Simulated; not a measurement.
# I4Tl2Ag, PBE: a self-consistent calculation at fixed positions

Program: an electronic-structure code (development build), plane waves with its own PAW datasets. The cell is a crystal's, with a point defect. It was generated, and needn't be a real material.

## Input

Lengths are in Å, energies in eV and positions fractional. Keys for the starting density, mixing and convergence are left out.

```yaml
crystal:
  lattice:
    - [-4.020168, 4.016823, 3.675023]
    - [4.031701, -4.019954, 3.690988]
    - [4.023085, 4.022871, -3.678431]
  atoms:
    - { symbol: I, position: [0.670205, 0.180108, 0.886687] }
    - { symbol: I, position: [0.215847, 0.37496, 0.486226] }
    - { symbol: I, position: [0.308635, 0.795113, 0.129473] }
    - { symbol: I, position: [0.77089, 0.641827, 0.530494] }
    - { symbol: Tl, position: [0.215442, 0.221245, 0.957266] }
    - { symbol: Tl, position: [0.686792, 0.697822, 0.987326] }
    - { symbol: Ag, position: [0.745194, 0.207809, 0.456792] }
kpoints:
  mp_grid: { grid: [4, 4, 3], shift: [0.0, 0.0, 0.5] }
magnetization:
  spin_polarized: false
scf:
  occupations: { method: fermi_dirac }
  lower_state_search: "off"
hamiltonian:
  pseudopotentials: { kind: paw }
  xc: pbe
basis:
  ecutwfc: 420
```

## Result

- Free energy: -60532.4281 eV per cell, -8647.4897 eV per atom (its zero depends on the PAW datasets)
- Energy extrapolated to zero smearing: -60532.3328 eV per cell
- Valence electrons: 113
- k-points at the start of the run: 26
- Spin: not polarised

Electrons near each atom are the smooth valence density's integral over a sphere (radii in Å: I 1.40, Tl 1.40, Ag 1.40). The spheres may overlap, only waves up to 11 Å⁻¹ are summed, and the values aren't ionic charges.

| Atom | Electrons |
|---|---|
| I 1 | 15.06 |
| I 2 | 15.07 |
| I 3 | 15.09 |
| I 4 | 15.08 |
| Tl 5 | 11.16 |
| Tl 6 | 11.18 |
| Ag 7 | 17.99 |

Long-wave Fourier components of the smooth valence density, as its integral over the cell times exp(-iG·r), in electrons:

| h k l | d, Å | Re | Im |
|---|---|---|---|
| 0 0 1 | 5.692 | -3.11 | -0.41 |
| 1 -1 0 | 5.688 | -6.35 | 7.01 |
| 0 1 0 | 5.444 | -6.09 | -14.5 |
| 0 1 -1 | 5.433 | 7.35 | 14.8 |
| 1 0 0 | 5.429 | -9.36 | 15.3 |
| 1 0 -1 | 5.427 | 0.41 | -15.5 |
| 1 -1 -1 | 4.027 | -6.49 | -12.7 |
| 1 -1 1 | 4.020 | 2.95 | 5.02 |
| 1 1 -1 | 3.683 | 12.0 | -1.09 |
| 0 1 1 | 3.239 | 24.8 | 10.8 |
| 1 -2 0 | 3.238 | -34.5 | -14.1 |
| 1 -2 1 | 3.234 | 31.4 | 13.5 |
| 1 0 1 | 3.234 | -22.6 | -12.8 |
| 1 0 -2 | 3.233 | 19.0 | 14.6 |

This state isn't known to be the ground state.
